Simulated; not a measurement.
# Tl6Ge5Mg, a composed functional: a self-consistent calculation at fixed positions

Program: an electronic-structure code (development build), plane waves with its own PAW datasets. The cell is a crystal's, with a point defect. It was generated, and needn't be a real material.

## Input

Lengths are in Å, energies in eV and positions fractional. Keys for the starting density, mixing and convergence are left out.

```yaml
crystal:
  lattice:
    - [6.112728, -0.118475, 0.009848]
    - [-3.158967, 5.468889, -0.026677]
    - [0.015041, -0.038361, 9.047763]
  atoms:
    - { symbol: Tl, position: [0.320747, 0.708011, 0.049444] }
    - { symbol: Tl, position: [0.627199, 0.256884, 0.01077] }
    - { symbol: Ge, position: [0.941516, 0.480833, 0.270785] }
    - { symbol: Ge, position: [0.527772, 0.952125, 0.262917] }
    - { symbol: Ge, position: [0.502928, 0.50223, 0.228842] }
    - { symbol: Ge, position: [0.484596, 0.017841, 0.720902] }
    - { symbol: Ge, position: [0.555024, 0.509158, 0.771842] }
    - { symbol: Tl, position: [0.958001, 0.935002, 0.377796] }
    - { symbol: Tl, position: [0.050644, 0.036391, 0.666315] }
    - { symbol: Mg, position: [0.021074, 0.009841, 0.039209] }
    - { symbol: Tl, position: [0.388613, 0.720177, 0.453729] }
    - { symbol: Tl, position: [0.659243, 0.343783, 0.499388] }
kpoints:
  mp_grid: { grid: [4, 4, 2], shift: [0.0, 0.5, 0.0] }
magnetization:
  spin_polarized: false
scf:
  occupations: { method: fermi_dirac }
  lower_state_search: "off"
hamiltonian:
  pseudopotentials: { kind: paw }
  xc:
    exchange: { pbe: { weight: 1.0, kappa: 1.297, mu: 0.2441 } }
    correlation: pbe
basis:
  ecutwfc: 420
```

## Result

- Free energy: -92470.1383 eV per cell, -7705.8449 eV per atom (its zero depends on the PAW datasets)
- Energy extrapolated to zero smearing: -92470.0448 eV per cell
- Valence electrons: 158
- k-points at the start of the run: 16
- Spin: not polarised

Electrons near each atom are the smooth valence density's integral over a sphere (radii in Å: Tl 1.40, Ge 1.40, Mg 1.40). The spheres may overlap, only waves up to 11 Å⁻¹ are summed, and the values aren't ionic charges.

| Atom | Electrons |
|---|---|
| Tl 1 | 11.50 |
| Tl 2 | 11.36 |
| Ge 3 | 12.90 |
| Ge 4 | 13.52 |
| Ge 5 | 12.90 |
| Ge 6 | 12.73 |
| Ge 7 | 12.57 |
| Tl 8 | 11.43 |
| Tl 9 | 11.34 |
| Mg 10 | 8.67 |
| Tl 11 | 11.67 |
| Tl 12 | 11.45 |

Long-wave Fourier components of the smooth valence density, as its integral over the cell times exp(-iG·r), in electrons:

| h k l | d, Å | Re | Im |
|---|---|---|---|
| 0 0 1 | 9.047 | -7.21 | -21.5 |
| 1 -1 0 | 5.409 | -5.79 | -7.73 |
| 0 1 0 | 5.407 | 4.69 | 4.14 |
| 1 0 0 | 5.234 | -33.0 | 8.02 |
| 0 1 -1 | 4.658 | -15.8 | -16.9 |
| 1 -1 1 | 4.656 | 10.0 | 14.1 |
| 1 -1 -1 | 4.628 | -13.1 | -13.0 |
| 0 1 1 | 4.624 | 8.62 | 9.42 |
| 1 0 -1 | 4.533 | -6.90 | 1.85 |
| 1 0 1 | 4.528 | 0.55 | -11.5 |
| 0 0 2 | 4.524 | -18.3 | -3.34 |
| 0 1 -2 | 3.483 | 12.3 | 4.83 |
| 1 -1 2 | 3.482 | -6.44 | -1.55 |
| 1 -1 -2 | 3.458 | -3.71 | 0.43 |

This state isn't known to be the ground state.
